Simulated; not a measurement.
# Os2Ti2, a composed functional: a self-consistent calculation at fixed positions

Program: an electronic-structure code (development build), plane waves with its own PAW datasets. The cell is strained, with displaced atoms. It was generated, and needn't be a real material.

## Input

Lengths are in Å, energies in eV and positions fractional. Keys for the starting density, mixing and convergence are left out.

```yaml
crystal:
  lattice:
    - [2.981671, 0.030298, -3.131004]
    - [-0.001607, 3.090062, -0.031905]
    - [2.942752, -0.033512, 3.092084]
  atoms:
    - { symbol: Os, position: [0.001916, 0.01419, 0.007707], spin: 2.0 }
    - { symbol: Os, position: [0.514188, 0.021171, 0.488002], spin: 2.0 }
    - { symbol: Ti, position: [0.943788, 0.466245, 0.499432], spin: 1.0 }
    - { symbol: Ti, position: [0.483289, 0.48194, 0.995264], spin: 1.0 }
kpoints:
  mp_grid: { grid: [3, 4, 3], shift: [0, 0, 0] }
magnetization:
  spin_polarized: true
scf:
  occupations: { method: fermi_dirac }
hamiltonian:
  pseudopotentials: { kind: paw }
  xc:
    exchange: pbe
    correlation: pbe
    exx: [{ coeff: 0.315, omega: 0.665 }, { coeff: 0.056 }]
basis:
  ecutwfc: 420
```

## Result

The hybrid ran on the mesh above. Its free energy and density were then corrected to a 4×6×4 mesh, by adding the change that a PBE run showed between the two meshes.

- Free energy: -27772.6860 eV per cell, -6943.1715 eV per atom (its zero depends on the PAW datasets)
- Valence electrons: 56
- k-points at the start of the run: 19
- Spin: collinear, with every site's spin moment under 0.01 μB

Electrons near each atom are the smooth valence density's integral over a sphere (radii in Å: Os 1.40, Ti 1.40). The spheres may overlap, only waves up to 11 Å⁻¹ are summed, and the values aren't ionic charges.

| Atom | Electrons |
|---|---|
| Os 1 | 15.10 |
| Os 2 | 15.21 |
| Ti 3 | 11.58 |
| Ti 4 | 11.41 |

Long-wave Fourier components of the smooth valence density, as its integral over the cell times exp(-iG·r), in electrons:

| h k l | d, Å | Re | Im |
|---|---|---|---|
| 1 0 0 | 4.318 | -0.46 | 3.17 |
| 0 0 1 | 4.263 | 0.01 | -1.25 |
| 1 0 -1 | 3.111 | 4.30 | -4.41 |
| 0 1 0 | 3.090 | 3.97 | -4.57 |
| 1 0 1 | 2.962 | 4.08 | -4.22 |
| 1 1 0 | 2.529 | 0.96 | -1.10 |
| 0 1 -1 | 2.520 | 0.05 | 1.99 |
| 1 -1 0 | 2.497 | 0.01 | -0.68 |
| 0 1 1 | 2.484 | -0.14 | -0.12 |
| 1 1 -1 | 2.215 | 21.6 | 1.76 |
| 1 -1 -1 | 2.170 | 22.1 | 1.07 |
| 2 0 0 | 2.159 | 20.5 | 3.28 |
| 1 -1 1 | 2.139 | 21.6 | 1.70 |
| 1 1 1 | 2.137 | 20.5 | 2.33 |

This state isn't known to be the ground state.
